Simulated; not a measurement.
# Cl4Ni2, PBEsol: a self-consistent calculation at fixed positions

Program: an electronic-structure code (development build), plane waves with its own PAW datasets. The cell is a known structure type with other elements put in, at an estimated volume. It was generated, and needn't be a real material.

## Input

Lengths are in Å, energies in eV and positions fractional. Keys for the starting density, mixing and convergence are left out.

```yaml
crystal:
  lattice:
    - [5.93333916, 0.0, 0.0]
    - [0.0, 5.93333916, 0.0]
    - [0.0, 0.0, 3.93488731]
  atoms:
    - { symbol: Cl, position: [0.30369, 0.30369, 0.0] }
    - { symbol: Cl, position: [0.19631, 0.80369, 0.5] }
    - { symbol: Cl, position: [0.69631, 0.69631, 0.0] }
    - { symbol: Cl, position: [0.80369, 0.19631, 0.5] }
    - { symbol: Ni, position: [0.0, 0.0, 0.0], spin: 2, spin_axis: [1.0, 0.0, 0.0] }
    - { symbol: Ni, position: [0.5, 0.5, 0.5], spin: 2, spin_axis: [1.0, 0.0, 0.0] }
kpoints:
  mp_grid: { grid: [3, 3, 5], shift: [0.5, 0.5, 0.0] }
magnetization:
  noncollinear: true
  spin_orbit: false
scf:
  occupations: { method: fermi_dirac }
hamiltonian:
  pseudopotentials: { kind: paw }
  xc: pbesol
basis:
  ecutwfc: 420
```

## Result

- Free energy: -15855.1319 eV per cell, -2642.5220 eV per atom (its zero depends on the PAW datasets)
- Energy extrapolated to zero smearing: -15855.1174 eV per cell
- Valence electrons: 64
- k-points at the start of the run: 45 (the crystal's symmetry wasn't imposed)
- Spin: spinor wavefunctions
- Total spin moment of the cell: about (0.0, 0.0, 0.0) μB

Electrons near each atom are the smooth valence density's integral over a sphere (radii in Å: Cl 1.28, Ni 1.38). The spheres may overlap, only waves up to 11 Å⁻¹ are summed, and the values aren't ionic charges. The spin moments are the program's own, under a smooth weight round each atom that overlaps its neighbours', so an atom can show some of a neighbour's spin and they needn't add up to the total.

| Atom | Electrons | Spin moment (x, y, z), μB |
|---|---|---|
| Cl 1 | 6.12 | 0.05, 0.00, 0.00 |
| Cl 2 | 6.12 | -0.05, 0.00, 0.00 |
| Cl 3 | 6.12 | 0.05, 0.00, 0.00 |
| Cl 4 | 6.12 | -0.05, 0.00, 0.00 |
| Ni 5 | 16.92 | -1.36, 0.00, 0.00 |
| Ni 6 | 16.92 | 1.36, 0.00, 0.00 |

Long-wave Fourier components of the smooth valence density, as its integral over the cell times exp(-iG·r), in electrons:

| h k l | d, Å | Re | Im |
|---|---|---|---|
| 1 1 0 | 4.196 | 32.3 | 0.00 |
| 1 -1 0 | 4.196 | 32.3 | 0.00 |
| 0 1 1 | 3.279 | 22.7 | 0.00 |
| 0 1 -1 | 3.279 | 22.7 | 0.00 |
| 1 0 1 | 3.279 | 22.7 | 0.00 |
| 1 0 -1 | 3.279 | 22.7 | 0.00 |
| 0 2 0 | 2.967 | 16.2 | 0.00 |
| 2 0 0 | 2.967 | 16.2 | 0.00 |
| 1 1 1 | 2.870 | -11.5 | 0.00 |
| 1 1 -1 | 2.870 | -11.5 | 0.00 |
| 1 -1 1 | 2.870 | 11.5 | 0.00 |
| 1 -1 -1 | 2.870 | 11.5 | 0.00 |
| 1 2 0 | 2.654 | 6.72 | 0.00 |
| 1 -2 0 | 2.654 | -6.72 | 0.00 |

This state isn't known to be the ground state.
